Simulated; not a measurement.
# Sm3In3Eu3, RPBE: a self-consistent calculation at fixed positions

Program: an electronic-structure code (development build), plane waves with its own PAW datasets. The cell is disordered. It was generated, and needn't be a real material.

## Input

Lengths are in Å, energies in eV and positions fractional. Keys for the starting density, mixing and convergence are left out.

```yaml
crystal:
  lattice:
    - [6.038672, -4.42069, 0.847868]
    - [1.737168, 5.935139, 0.778141]
    - [1.02016, 0.740358, 7.901839]
  atoms:
    - { symbol: Sm, position: [0.169898, 0.782356, 0.58709] }
    - { symbol: Sm, position: [0.601027, 0.329981, 0.487403] }
    - { symbol: Sm, position: [0.317109, 0.76614, 0.986472] }
    - { symbol: In, position: [0.555068, 0.846471, 0.304983] }
    - { symbol: Eu, position: [0.36093, 0.226595, 0.16057] }
    - { symbol: Eu, position: [0.785121, 0.238387, 0.858936] }
    - { symbol: Eu, position: [0.827697, 0.698931, 0.041069] }
    - { symbol: In, position: [0.9605, 0.155382, 0.426332] }
    - { symbol: In, position: [0.630987, 0.701702, 0.705983] }
kpoints:
  mp_grid: { grid: [3, 3, 3], shift: [0.0, 0.5, 0.0] }
magnetization:
  spin_polarized: false
scf:
  occupations: { method: fermi_dirac }
  lower_state_search: "off"
hamiltonian:
  pseudopotentials: { kind: paw }
  xc: rpbe
basis:
  ecutwfc: 420
```

## Result

- Free energy: -67881.4956 eV per cell, -7542.3884 eV per atom (its zero depends on the PAW datasets)
- Energy extrapolated to zero smearing: -67879.0459 eV per cell
- Valence electrons: 138
- k-points at the start of the run: 14
- Spin: not polarised

Electrons near each atom are the smooth valence density's integral over a sphere (radii in Å: Sm 1.40, In 1.40, Eu 1.40). The spheres may overlap, only waves up to 11 Å⁻¹ are summed, and the values aren't ionic charges.

| Atom | Electrons |
|---|---|
| Sm 1 | 13.67 |
| Sm 2 | 13.69 |
| Sm 3 | 13.72 |
| In 4 | 11.48 |
| Eu 5 | 14.79 |
| Eu 6 | 14.76 |
| Eu 7 | 14.78 |
| In 8 | 11.39 |
| In 9 | 11.46 |

Long-wave Fourier components of the smooth valence density, as its integral over the cell times exp(-iG·r), in electrons:

| h k l | d, Å | Re | Im |
|---|---|---|---|
| 0 0 1 | 7.488 | 2.52 | -2.52 |
| 1 0 0 | 6.887 | -17.1 | 14.9 |
| 1 0 1 | 5.888 | -12.9 | 9.15 |
| 0 1 0 | 5.594 | 5.43 | 10.0 |
| 1 -1 0 | 5.466 | -7.43 | -8.11 |
| 0 1 1 | 5.378 | -15.4 | 2.52 |
| 1 -1 -1 | 4.654 | 0.06 | 12.2 |
| 1 0 -1 | 4.518 | 10.2 | -9.39 |
| 1 -1 1 | 4.209 | -2.53 | -16.7 |
| 0 1 -1 | 3.922 | 6.40 | 18.3 |
| 1 1 1 | 3.918 | -14.7 | 26.3 |
| 0 0 2 | 3.744 | 18.6 | -2.19 |
| 1 0 2 | 3.720 | -7.16 | 1.01 |
| 1 1 0 | 3.711 | 13.4 | -10.7 |

This state isn't known to be the ground state.
